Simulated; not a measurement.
# Se3Nb2Na2, LDA: a self-consistent calculation at fixed positions

Program: an electronic-structure code (development build), plane waves with its own PAW datasets. The cell is a crystal's, with a point defect. It was generated, and needn't be a real material.

## Input

Lengths are in Å, energies in eV and positions fractional. Keys for the starting density, mixing and convergence are left out.

```yaml
crystal:
  lattice:
    - [1.687391, 2.924656, -0.007554]
    - [-1.690763, 2.926603, -0.010516]
    - [0.013094, -0.04612, 14.946656]
  atoms:
    - { symbol: Se, position: [0.345253, 0.344667, 0.140613] }
    - { symbol: Se, position: [0.379502, 0.353032, 0.361195] }
    - { symbol: Se, position: [0.710513, 0.651831, 0.861418] }
    - { symbol: Nb, position: [0.008132, 0.017162, 0.252498] }
    - { symbol: Nb, position: [0.004098, 0.96456, 0.753665] }
    - { symbol: Na, position: [0.999044, 0.029123, 0.003334] }
    - { symbol: Na, position: [0.993936, 0.002011, 0.498384] }
kpoints:
  mp_grid: { grid: [6, 6, 2], shift: [0.5, 0.0, 0.0] }
magnetization:
  spin_polarized: false
scf:
  occupations: { method: fermi_dirac }
  lower_state_search: "off"
hamiltonian:
  pseudopotentials: { kind: paw }
  xc: lda
basis:
  ecutwfc: 420
```

## Result

- Free energy: -27972.4811 eV per cell, -3996.0687 eV per atom (its zero depends on the PAW datasets)
- Energy extrapolated to zero smearing: -27972.4416 eV per cell
- Valence electrons: 92
- k-points at the start of the run: 36
- Spin: not polarised

Electrons near each atom are the smooth valence density's integral over a sphere (radii in Å: Se 1.40, Nb 1.40, Na 1.40). The spheres may overlap, only waves up to 11 Å⁻¹ are summed, and the values aren't ionic charges.

| Atom | Electrons |
|---|---|
| Se 1 | 15.30 |
| Se 2 | 15.35 |
| Se 3 | 15.34 |
| Nb 4 | 11.62 |
| Nb 5 | 11.27 |
| Na 6 | 8.41 |
| Na 7 | 8.32 |

Long-wave Fourier components of the smooth valence density, as its integral over the cell times exp(-iG·r), in electrons:

| h k l | d, Å | Re | Im |
|---|---|---|---|
| 0 0 1 | 14.946 | 10.1 | -12.4 |
| 0 0 2 | 7.473 | -14.4 | 15.5 |
| 0 0 3 | 4.982 | -12.3 | -7.15 |
| 0 0 4 | 3.737 | -3.78 | -5.19 |
| 0 0 5 | 2.989 | -2.89 | 9.33 |
| 0 1 0 | 2.927 | 7.21 | -9.29 |
| 1 1 0 | 2.926 | 13.8 | 11.7 |
| 1 0 0 | 2.924 | 9.71 | -6.05 |
| 0 1 -1 | 2.875 | 18.4 | 0.07 |
| 1 1 -1 | 2.874 | -25.7 | -5.28 |
| 1 0 -1 | 2.871 | 20.0 | -2.64 |
| 0 1 1 | 2.870 | -25.6 | 8.77 |
| 1 0 1 | 2.869 | -20.7 | 13.8 |
| 1 1 1 | 2.868 | 13.4 | -8.74 |

This state isn't known to be the ground state.
